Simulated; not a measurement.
# Mn4Er4, PBE: a self-consistent calculation at fixed positions

Program: an electronic-structure code (development build), plane waves with its own PAW datasets. The cell is a known structure type with other elements put in, at an estimated volume. It was generated, and needn't be a real material.

## Input

Lengths are in Å, energies in eV and positions fractional. Keys for the starting density, mixing and convergence are left out.

```yaml
crystal:
  lattice:
    - [7.21452911, 0.0, 0.0]
    - [0.0, 4.26079133, 0.0]
    - [0.0, 0.0, 5.58842967]
  atoms:
    - { symbol: Mn, position: [0.027, 0.25, 0.615], spin: 4.5 }
    - { symbol: Mn, position: [0.473, 0.75, 0.115], spin: 4.5 }
    - { symbol: Mn, position: [0.527, 0.25, 0.885], spin: 4.5 }
    - { symbol: Mn, position: [0.973, 0.75, 0.385], spin: 4.5 }
    - { symbol: Er, position: [0.181, 0.25, 0.128], spin: 3.0 }
    - { symbol: Er, position: [0.319, 0.75, 0.628], spin: 3.0 }
    - { symbol: Er, position: [0.681, 0.25, 0.372], spin: 3.0 }
    - { symbol: Er, position: [0.819, 0.75, 0.872], spin: 3.0 }
kpoints:
  mp_grid: { grid: [3, 4, 3], shift: [0.5, 0.5, 0.5] }
magnetization:
  spin_polarized: true
scf:
  occupations: { method: fermi_dirac }
hamiltonian:
  pseudopotentials: { kind: paw }
  xc: pbe
basis:
  ecutwfc: 420
```

## Result

- Free energy: -63942.2974 eV per cell, -7992.7872 eV per atom (its zero depends on the PAW datasets)
- Energy extrapolated to zero smearing: -63942.0036 eV per cell
- Valence electrons: 148
- k-points at the start of the run: 18 (the crystal's symmetry wasn't imposed)
- Spin: collinear
- Total spin moment of the cell: about 21.6 μB

Electrons near each atom are the smooth valence density's integral over a sphere (radii in Å: Mn 1.40, Er 1.40). The spheres may overlap, only waves up to 11 Å⁻¹ are summed, and the values aren't ionic charges. The spin moments are the program's own, from other spheres that don't overlap.

| Atom | Electrons | Spin moment, μB |
|---|---|---|
| Mn 1 | 14.46 | 2.80 |
| Mn 2 | 14.46 | 2.80 |
| Mn 3 | 14.46 | 2.80 |
| Mn 4 | 14.46 | 2.80 |
| Er 5 | 20.00 | 2.54 |
| Er 6 | 20.00 | 2.54 |
| Er 7 | 20.00 | 2.54 |
| Er 8 | 20.00 | 2.54 |

Long-wave Fourier components of the smooth valence density, as its integral over the cell times exp(-iG·r), in electrons:

| h k l | d, Å | Re | Im |
|---|---|---|---|
| 1 0 1 | 4.418 | -16.6 | 0.00 |
| 1 0 -1 | 4.418 | -16.6 | 0.00 |
| 2 0 0 | 3.607 | 1.72 | 0.00 |
| 0 1 1 | 3.388 | -15.4 | 0.00 |
| 0 1 -1 | 3.388 | 15.4 | 0.00 |
| 1 1 1 | 3.067 | -31.6 | 0.00 |
| 1 1 -1 | 3.067 | -31.6 | 0.00 |
| 1 -1 1 | 3.067 | 31.6 | 0.00 |
| 1 -1 -1 | 3.067 | 31.6 | 0.00 |
| 2 0 1 | 3.031 | -22.8 | 0.00 |
| 2 0 -1 | 3.031 | 22.8 | 0.00 |
| 0 0 2 | 2.794 | 2.97 | 0.00 |
| 2 1 0 | 2.753 | -54.5 | 0.00 |
| 2 -1 0 | 2.753 | 54.5 | 0.00 |

This state isn't known to be the ground state. An open f shell has many self-consistent states, and a run often ends in a higher one.
